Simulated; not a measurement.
# HgC4F6, r2SCAN: a self-consistent calculation at fixed positions

Program: an electronic-structure code (development build), plane waves with its own PAW datasets. The cell is strained, with displaced atoms. It was generated, and needn't be a real material.

## Input

Lengths are in Å, energies in eV and positions fractional. Keys for the starting density, mixing and convergence are left out.

```yaml
crystal:
  lattice:
    - [5.015456, -0.089706, 0.011369]
    - [-1.810913, 5.695042, -0.02396]
    - [-2.085742, -2.398355, 5.548797]
  atoms:
    - { symbol: Hg, position: [0.002813, 0.009615, 0.993748] }
    - { symbol: C, position: [0.20725, 0.113226, 0.807956] }
    - { symbol: C, position: [0.771811, 0.861806, 0.195804] }
    - { symbol: F, position: [0.388432, 0.027816, 0.762176] }
    - { symbol: F, position: [0.579649, 0.982263, 0.242151] }
    - { symbol: C, position: [0.19455, 0.334183, 0.745689] }
    - { symbol: C, position: [0.824864, 0.668175, 0.265933] }
    - { symbol: F, position: [0.353176, 0.40995, 0.622424] }
    - { symbol: F, position: [0.648034, 0.584732, 0.357361] }
    - { symbol: F, position: [0.027866, 0.482753, 0.784293] }
    - { symbol: F, position: [0.972045, 0.539191, 0.216657] }
kpoints:
  mp_grid: { grid: [4, 4, 3], shift: [0.5, 0.5, 0.5] }
magnetization:
  spin_polarized: false
scf:
  occupations: { method: fermi_dirac }
  lower_state_search: "off"
hamiltonian:
  pseudopotentials: { kind: paw }
  xc: r2scan
basis:
  ecutwfc: 500
```

## Result

- Free energy: -19682.6531 eV per cell, -1789.3321 eV per atom (its zero depends on the PAW datasets)
- Energy extrapolated to zero smearing: -19682.6531 eV per cell
- Valence electrons: 78
- k-points at the start of the run: 24
- Spin: not polarised

Electrons near each atom are the smooth valence density's integral over a sphere (radii in Å: Hg 1.40, C 1.06, F 0.96). The spheres may overlap, only waves up to 11 Å⁻¹ are summed, and the values aren't ionic charges.

| Atom | Electrons |
|---|---|
| Hg 1 | 18.92 |
| C 2 | 5.12 |
| C 3 | 4.33 |
| F 4 | 6.97 |
| F 5 | 6.77 |
| C 6 | 4.73 |
| C 7 | 5.85 |
| F 8 | 6.84 |
| F 9 | 6.98 |
| F 10 | 6.76 |
| F 11 | 6.92 |

Long-wave Fourier components of the smooth valence density, as its integral over the cell times exp(-iG·r), in electrons:

| h k l | d, Å | Re | Im |
|---|---|---|---|
| 0 0 1 | 5.545 | 13.8 | 0.07 |
| 0 1 0 | 5.177 | 7.45 | -0.35 |
| 0 1 -1 | 4.901 | 5.08 | -1.63 |
| 1 0 -1 | 4.459 | -4.13 | -1.93 |
| 1 -1 0 | 4.373 | 15.3 | -1.73 |
| 1 0 0 | 4.270 | 13.6 | -1.28 |
| 1 -1 -1 | 3.629 | 6.26 | -0.74 |
| 1 -1 1 | 3.267 | 4.46 | 1.36 |
| 0 1 1 | 3.194 | 33.8 | 0.61 |
| 1 1 -1 | 3.174 | 8.56 | -2.93 |
| 1 0 -2 | 3.004 | 14.1 | -1.83 |
| 0 1 -2 | 3.001 | 14.8 | -3.24 |
| 1 -2 0 | 2.836 | 4.33 | 1.58 |
| 1 0 1 | 2.835 | 39.0 | 1.19 |

This state isn't known to be the ground state.
